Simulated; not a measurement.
# Te2Ti2, PBE: a self-consistent calculation at fixed positions

Program: an electronic-structure code (development build), plane waves with its own PAW datasets. The cell is strained, with displaced atoms. It was generated, and needn't be a real material.

## Input

Lengths are in Å, energies in eV and positions fractional. Keys for the starting density, mixing and convergence are left out.

```yaml
crystal:
  lattice:
    - [3.862356, -0.001678, -0.000186]
    - [-1.932631, 3.330687, 0.026123]
    - [-0.00031, 0.050092, 6.368833]
  atoms:
    - { symbol: Te, position: [0.381465, 0.735361, 0.256908] }
    - { symbol: Te, position: [0.709506, 0.375379, 0.757949] }
    - { symbol: Ti, position: [0.958367, 0.967159, 0.999148] }
    - { symbol: Ti, position: [0.97775, 0.984507, 0.470468] }
kpoints:
  mp_grid: { grid: [5, 5, 3], shift: [0.0, 0.5, 0.5] }
magnetization:
  spin_polarized: false
scf:
  occupations: { method: fermi_dirac }
  lower_state_search: "off"
hamiltonian:
  pseudopotentials: { kind: paw }
  xc: pbe
basis:
  ecutwfc: 420
```

## Result

- Free energy: -18960.4087 eV per cell, -4740.1022 eV per atom (its zero depends on the PAW datasets)
- Energy extrapolated to zero smearing: -18960.3344 eV per cell
- Valence electrons: 56
- k-points at the start of the run: 38
- Spin: not polarised

Electrons near each atom are the smooth valence density's integral over a sphere (radii in Å: Te 1.40, Ti 1.40). The spheres may overlap, only waves up to 11 Å⁻¹ are summed, and the values aren't ionic charges.

| Atom | Electrons |
|---|---|
| Te 1 | 14.51 |
| Te 2 | 14.37 |
| Ti 3 | 11.14 |
| Ti 4 | 11.15 |

Long-wave Fourier components of the smooth valence density, as its integral over the cell times exp(-iG·r), in electrons:

| h k l | d, Å | Re | Im |
|---|---|---|---|
| 0 0 1 | 6.368 | 0.27 | -1.90 |
| 1 -1 0 | 3.342 | 4.49 | 0.07 |
| 1 0 0 | 3.340 | 5.42 | 6.21 |
| 0 1 0 | 3.329 | 7.49 | 5.44 |
| 0 0 2 | 3.184 | -4.98 | 4.78 |
| 0 1 1 | 2.970 | 15.6 | -7.03 |
| 1 -1 -1 | 2.969 | -15.3 | -0.24 |
| 1 0 1 | 2.967 | -14.9 | 4.81 |
| 1 -1 1 | 2.950 | 15.5 | -0.99 |
| 1 0 -1 | 2.948 | 15.1 | -1.56 |
| 0 1 -1 | 2.932 | -16.0 | 7.10 |
| 0 1 2 | 2.319 | 16.3 | 1.20 |
| 1 -1 -2 | 2.315 | 18.9 | -0.38 |
| 1 0 2 | 2.314 | 17.2 | 1.67 |

This state isn't known to be the ground state.
